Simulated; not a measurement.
# F6SrYRb2, a composed functional: a self-consistent calculation at fixed positions

Program: an electronic-structure code (development build), plane waves with its own PAW datasets. The cell is a known structure type with other elements put in, at an estimated volume. It was generated, and needn't be a real material.

## Input

Lengths are in Å, energies in eV and positions fractional. Keys for the starting density, mixing and convergence are left out.

```yaml
crystal:
  lattice:
    - [0.0, 4.467726, 4.467726]
    - [4.467726, 0.0, 4.467726]
    - [4.467726, 4.467726, 0.0]
  atoms:
    - { symbol: F, position: [0.756, 0.244, 0.244] }
    - { symbol: F, position: [0.244, 0.756, 0.244] }
    - { symbol: F, position: [0.244, 0.756, 0.756] }
    - { symbol: F, position: [0.756, 0.244, 0.756] }
    - { symbol: F, position: [0.244, 0.244, 0.756] }
    - { symbol: F, position: [0.756, 0.756, 0.244] }
    - { symbol: Sr, position: [0.5, 0.5, 0.5] }
    - { symbol: "Y", position: [0.0, 0.0, 0.0] }
    - { symbol: Rb, position: [0.25, 0.25, 0.25] }
    - { symbol: Rb, position: [0.75, 0.75, 0.75] }
kpoints:
  mp_grid: { grid: [4, 4, 4], shift: [0.0, 0.0, 0.0] }
magnetization:
  spin_polarized: false
scf:
  occupations: { method: fermi_dirac }
  lower_state_search: "off"
hamiltonian:
  pseudopotentials: { kind: paw }
  xc: { exchange: { rpw86: 0.22, rpbe: 0.78 }, correlation: pbesol }
total_charge: -1
basis:
  ecutwfc: 420
```

## Result

- Free energy: -18891.8980 eV per cell, -1889.1898 eV per atom (its zero depends on the PAW datasets)
- Energy extrapolated to zero smearing: -18891.8039 eV per cell
- Valence electrons: 82
- k-points at the start of the run: 8
- Spin: not polarised

Electrons near each atom are the smooth valence density's integral over a sphere (radii in Å: F 0.96, Sr 1.40, Y 1.40, Rb 1.40). The spheres may overlap, only waves up to 11 Å⁻¹ are summed, and the values aren't ionic charges.

| Atom | Electrons |
|---|---|
| F 1 | 6.76 |
| F 2 | 6.76 |
| F 3 | 6.76 |
| F 4 | 6.76 |
| F 5 | 6.76 |
| F 6 | 6.76 |
| Sr 7 | 8.35 |
| Y 8 | 9.24 |
| Rb 9 | 7.53 |
| Rb 10 | 7.53 |

Long-wave Fourier components of the smooth valence density, as its integral over the cell times exp(-iG·r), in electrons:

| h k l | d, Å | Re | Im |
|---|---|---|---|
| 1 1 1 | 5.159 | 2.27 | 0.00 |
| 0 0 1 | 5.159 | 2.27 | 0.00 |
| 0 1 0 | 5.159 | 2.27 | 0.00 |
| 1 0 0 | 5.159 | 2.27 | 0.00 |
| 0 1 1 | 4.468 | 14.8 | 0.00 |
| 1 0 1 | 4.468 | 14.8 | 0.00 |
| 1 1 0 | 4.468 | 14.8 | 0.00 |
| 1 2 1 | 3.159 | 8.13 | 0.00 |
| 2 1 1 | 3.159 | 8.13 | 0.00 |
| 0 1 -1 | 3.159 | 8.13 | 0.00 |
| 1 0 -1 | 3.159 | 8.13 | 0.00 |
| 1 1 2 | 3.159 | 8.13 | 0.00 |
| 1 -1 0 | 3.159 | 8.13 | 0.00 |
| 0 1 2 | 2.694 | 0.18 | 0.00 |

This state isn't known to be the ground state.
